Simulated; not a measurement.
# N4Th4, r2SCAN: a self-consistent calculation at fixed positions

Program: an electronic-structure code (development build), plane waves with its own PAW datasets. The cell is strained, with displaced atoms. It was generated, and needn't be a real material.

## Input

Lengths are in Å, energies in eV and positions fractional. Keys for the starting density, mixing and convergence are left out.

```yaml
crystal:
  lattice:
    - [-2.467287, 5.30587, 2.510469]
    - [2.674254, -2.737193, 5.396422]
    - [2.498202, 2.646942, 0.042901]
  atoms:
    - { symbol: "N", position: [0.984542, 0.943491, 0.996761] }
    - { symbol: "N", position: [0.053168, 0.530968, 0.530216] }
    - { symbol: "N", position: [0.488847, 0.7566, 0.747306] }
    - { symbol: "N", position: [0.458094, 0.243879, 0.297878] }
    - { symbol: Th, position: [0.267371, 0.374209, 0.880341] }
    - { symbol: Th, position: [0.268997, 0.895351, 0.356899] }
    - { symbol: Th, position: [0.747282, 0.135099, 0.68064] }
    - { symbol: Th, position: [0.74041, 0.65414, 0.168641] }
kpoints:
  mp_grid: { grid: [3, 3, 5], shift: [0.5, 0.5, 0.0] }
magnetization:
  spin_polarized: false
scf:
  occupations: { method: fermi_dirac, width: 0.0205 }
  lower_state_search: "off"
hamiltonian:
  pseudopotentials: { kind: paw }
  xc: r2scan
basis:
  ecutwfc: 500
```

## Result

- Free energy: -54529.3481 eV per cell, -6816.1685 eV per atom (its zero depends on the PAW datasets)
- Energy extrapolated to zero smearing: -54529.3448 eV per cell
- Valence electrons: 68
- k-points at the start of the run: 23
- Spin: not polarised

Electrons near each atom are the smooth valence density's integral over a sphere (radii in Å: N 1.02, Th 1.40). The spheres may overlap, only waves up to 11 Å⁻¹ are summed, and the values aren't ionic charges.

| Atom | Electrons |
|---|---|
| N 1 | 4.94 |
| N 2 | 4.78 |
| N 3 | 4.93 |
| N 4 | 4.97 |
| Th 5 | 8.71 |
| Th 6 | 8.73 |
| Th 7 | 8.59 |
| Th 8 | 8.76 |

Long-wave Fourier components of the smooth valence density, as its integral over the cell times exp(-iG·r), in electrons:

| h k l | d, Å | Re | Im |
|---|---|---|---|
| 0 1 0 | 6.499 | 1.83 | 2.32 |
| 1 0 0 | 5.872 | -2.79 | -2.52 |
| 1 -1 0 | 4.828 | 1.66 | -0.16 |
| 1 1 0 | 4.002 | -2.09 | 3.60 |
| 1 0 1 | 3.532 | 0.23 | 2.55 |
| 0 0 1 | 3.412 | -0.25 | 0.61 |
| 0 2 0 | 3.249 | -2.17 | 1.39 |
| 1 -1 1 | 3.182 | -1.35 | -2.06 |
| 1 -2 0 | 3.099 | -2.31 | -2.98 |
| 0 1 1 | 3.088 | 2.93 | 0.11 |
| 1 1 1 | 3.030 | -2.14 | 3.61 |
| 0 1 -1 | 2.958 | -1.12 | 1.54 |
| 2 0 0 | 2.936 | -2.00 | 1.80 |
| 2 -1 0 | 2.885 | -1.61 | 0.93 |

This state isn't known to be the ground state.
